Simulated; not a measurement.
# CsBr, PBE: a self-consistent calculation at fixed positions

Program: an electronic-structure code (development build), plane waves with its own PAW datasets. The cell matches entry 9008788 of the Crystallography Open Database, at 1.032 times its volume per atom.

## Input

Lengths are in Å, energies in eV and positions fractional. Keys for the starting density, mixing and convergence are left out.

```yaml
crystal:
  lattice:
    - [4.331369, 0.0, 0.0]
    - [0.0, 4.331369, 0.0]
    - [0.0, 0.0, 4.331369]
  atoms:
    - { symbol: Cs, position: [0.0, 0.0, 0.0] }
    - { symbol: Br, position: [0.5, 0.5, 0.5] }
kpoints:
  mp_grid: { grid: [4, 4, 4], shift: [0.0, 0.0, 0.0] }
magnetization:
  spin_polarized: false
scf:
  occupations: { method: fermi_dirac }
  lower_state_search: "off"
hamiltonian:
  pseudopotentials: { kind: paw }
  xc: pbe
basis:
  ecutwfc: 420
```

## Result

- Free energy: -8457.4764 eV per cell, -4228.7382 eV per atom (its zero depends on the PAW datasets)
- Energy extrapolated to zero smearing: -8457.4764 eV per cell
- Valence electrons: 16
- k-points at the start of the run: 10
- Spin: not polarised

Electrons near each atom are the smooth valence density's integral over a sphere (radii in Å: Cs 1.40, Br 1.40). The spheres may overlap, only waves up to 11 Å⁻¹ are summed, and the values aren't ionic charges.

| Atom | Electrons |
|---|---|
| Cs 1 | 6.69 |
| Br 2 | 6.08 |

Long-wave Fourier components of the smooth valence density, as its integral over the cell times exp(-iG·r), in electrons:

| h k l | d, Å | Re | Im |
|---|---|---|---|
| 0 0 1 | 4.331 | 0.33 | 0.00 |
| 0 1 0 | 4.331 | 0.33 | 0.00 |
| 1 0 0 | 4.331 | 0.33 | 0.00 |
| 0 1 1 | 3.063 | 6.12 | 0.00 |
| 0 1 -1 | 3.063 | 6.12 | 0.00 |
| 1 0 1 | 3.063 | 6.12 | 0.00 |
| 1 0 -1 | 3.063 | 6.12 | 0.00 |
| 1 1 0 | 3.063 | 6.12 | 0.00 |
| 1 -1 0 | 3.063 | 6.12 | 0.00 |
| 1 1 1 | 2.501 | 0.07 | 0.00 |
| 1 1 -1 | 2.501 | 0.07 | 0.00 |
| 1 -1 1 | 2.501 | 0.07 | 0.00 |
| 1 -1 -1 | 2.501 | 0.07 | 0.00 |
| 0 0 2 | 2.166 | 2.10 | 0.00 |

This state isn't known to be the ground state.
